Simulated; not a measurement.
# Co2O2, r2SCAN +U with spin-orbit coupling: a self-consistent calculation at fixed positions

Program: an electronic-structure code (development build), plane waves with its own PAW datasets. The cell is a known structure type with other elements put in, at an estimated volume. It was generated, and needn't be a real material.

## Input

Lengths are in Å, energies in eV and positions fractional. Keys for the starting density, mixing and convergence are left out.

```yaml
crystal:
  lattice:
    - [1.972761, 1.972761, 3.945522]
    - [3.945522, 1.972761, 1.972761]
    - [1.972761, 3.945522, 1.972761]
  atoms:
    - { symbol: Co, position: [0.0, 0.0, 0.0], spin: 3, spin_axis: [0.40825, 0.8165, 0.40825] }
    - { symbol: Co, position: [0.5, 0.5, 0.5], spin: 3, spin_axis: [0.40825, 0.8165, 0.40825] }
    - { symbol: O, position: [0.25, 0.25, 0.25] }
    - { symbol: O, position: [0.75, 0.75, 0.75] }
kpoints:
  mp_grid: { grid: [7, 7, 7], shift: [0.5, 0.5, 0.5] }
magnetization:
  noncollinear: true
  spin_orbit: true
scf:
  occupations: { method: methfessel_paxton, width: 0.1048 }
hamiltonian:
  pseudopotentials: { kind: paw_fr }
  xc: r2scan
  hubbard:
    projectors: all-electron-ortho-atomic
    sites: [{ species: Co, l: d, u_eff: 2.85 }]
basis:
  ecutwfc: 500
```

## Result

- Free energy: -11394.0176 eV per cell, -2848.5044 eV per atom (its zero depends on the PAW datasets)
- Energy extrapolated to zero smearing: -11394.0176 eV per cell
- Valence electrons: 46
- k-points at the start of the run: 343 (the crystal's symmetry wasn't imposed)
- Spin: spinor wavefunctions
- Total spin moment of the cell: about (0.0, 0.0, 0.0) μB

Electrons near each atom are the smooth valence density's integral over a sphere (radii in Å: Co 1.39, O 0.95). The spheres may overlap, only waves up to 11 Å⁻¹ are summed, and the values aren't ionic charges. The spin moments are the program's own, under a smooth weight round each atom that overlaps its neighbours', so an atom can show some of a neighbour's spin and they needn't add up to the total.

| Atom | Electrons | Spin moment (x, y, z), μB |
|---|---|---|
| Co 1 | 17.47 | -1.01, -2.03, -1.01 |
| Co 2 | 17.47 | 1.01, 2.03, 1.01 |
| O 3 | 5.97 | 0.00, 0.00, 0.00 |
| O 4 | 5.97 | 0.00, 0.00, 0.00 |

Eigenvalues of the Hubbard occupation matrices (spin and orbital together):

- Co 1 3d: 0.07 0.16 0.17 0.99 0.99 0.99 0.99 0.99 0.99 1.00
- Co 2 3d: 0.07 0.16 0.17 0.99 0.99 0.99 0.99 0.99 0.99 1.00

Long-wave Fourier components of the smooth valence density, as its integral over the cell times exp(-iG·r), in electrons:

| h k l | d, Å | Re | Im |
|---|---|---|---|
| 1 0 1 | 2.278 | 14.1 | 0.00 |
| 2 2 2 | 2.278 | 14.2 | 0.00 |
| 0 1 1 | 2.278 | 14.1 | 0.00 |
| 1 1 0 | 2.278 | 14.1 | 0.00 |
| 1 2 1 | 1.973 | 25.1 | 0.00 |
| 1 1 2 | 1.973 | 25.1 | 0.00 |
| 2 1 1 | 1.973 | 25.1 | 0.00 |
| 0 1 -1 | 1.395 | 15.9 | 0.00 |
| 1 -1 0 | 1.395 | 15.9 | 0.00 |
| 2 3 3 | 1.395 | 16.3 | 0.00 |
| 3 2 3 | 1.395 | 16.3 | 0.00 |
| 3 3 2 | 1.395 | 16.3 | 0.00 |
| 1 0 -1 | 1.395 | 15.9 | 0.00 |
| 0 2 0 | 1.190 | 7.95 | 0.00 |

This state isn't known to be the ground state.
